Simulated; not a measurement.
# Sn2ZnNa5La, a composed functional: a self-consistent calculation at fixed positions

Program: an electronic-structure code (development build), plane waves with its own PAW datasets. The cell is a crystal's, with a point defect. It was generated, and needn't be a real material.

## Input

Lengths are in Å, energies in eV and positions fractional. Keys for the starting density, mixing and convergence are left out.

```yaml
crystal:
  lattice:
    - [0.024206, 5.574066, 0.00318]
    - [5.137412, -2.764749, -0.0279]
    - [1.384789, 0.000425, -9.463418]
  atoms:
    - { symbol: Sn, position: [0.134889, 0.299964, 0.727221] }
    - { symbol: Sn, position: [0.803756, 0.689409, 0.249609] }
    - { symbol: Zn, position: [0.956249, 0.977518, 0.996029] }
    - { symbol: Na, position: [0.464861, 0.974439, 0.716215] }
    - { symbol: La, position: [0.511949, 0.038946, 0.271414] }
    - { symbol: Na, position: [0.267888, 0.590491, 0.086159] }
    - { symbol: Na, position: [0.67326, 0.403751, 0.932959] }
    - { symbol: Na, position: [0.172854, 0.362894, 0.419332] }
    - { symbol: Na, position: [0.826025, 0.656113, 0.602742] }
kpoints:
  mp_grid: { grid: [4, 4, 2], shift: [0.0, 0.5, 0.0] }
magnetization:
  spin_polarized: false
scf:
  occupations: { method: fermi_dirac, width: 0.0816 }
  lower_state_search: "off"
hamiltonian:
  pseudopotentials: { kind: paw }
  xc: { exchange: r2scan, correlation: pbe }
basis:
  ecutwfc: 500
```

## Result

- Free energy: -29109.5913 eV per cell, -3234.3990 eV per atom (its zero depends on the PAW datasets)
- Energy extrapolated to zero smearing: -29109.5474 eV per cell
- Valence electrons: 96
- k-points at the start of the run: 16
- Spin: not polarised

Electrons near each atom are the smooth valence density's integral over a sphere (radii in Å: Sn 1.40, Zn 1.40, Na 1.40, La 1.40). The spheres may overlap, only waves up to 11 Å⁻¹ are summed, and the values aren't ionic charges.

| Atom | Electrons |
|---|---|
| Sn 1 | 12.17 |
| Sn 2 | 12.32 |
| Zn 3 | 11.03 |
| Na 4 | 8.22 |
| La 5 | 8.16 |
| Na 6 | 8.26 |
| Na 7 | 8.24 |
| Na 8 | 8.28 |
| Na 9 | 8.20 |

Long-wave Fourier components of the smooth valence density, as its integral over the cell times exp(-iG·r), in electrons:

| h k l | d, Å | Re | Im |
|---|---|---|---|
| 0 0 1 | 9.456 | 7.40 | -0.89 |
| 0 1 0 | 5.091 | -5.10 | 0.99 |
| 1 0 0 | 4.907 | 9.18 | 3.04 |
| 1 -1 0 | 4.871 | 11.9 | 1.69 |
| 0 1 1 | 4.793 | 20.0 | 4.88 |
| 0 0 2 | 4.728 | -10.3 | -6.05 |
| 1 0 1 | 4.488 | 7.57 | 6.69 |
| 1 -1 -1 | 4.465 | 5.45 | -0.35 |
| 1 0 -1 | 4.234 | -4.89 | 2.20 |
| 0 1 -1 | 4.226 | -9.76 | -0.46 |
| 1 -1 1 | 4.208 | -0.29 | -3.09 |
| 0 1 2 | 3.757 | 8.98 | -0.33 |
| 1 0 2 | 3.533 | 8.69 | -1.16 |
| 1 -1 -2 | 3.523 | 7.42 | -0.80 |

This state isn't known to be the ground state.
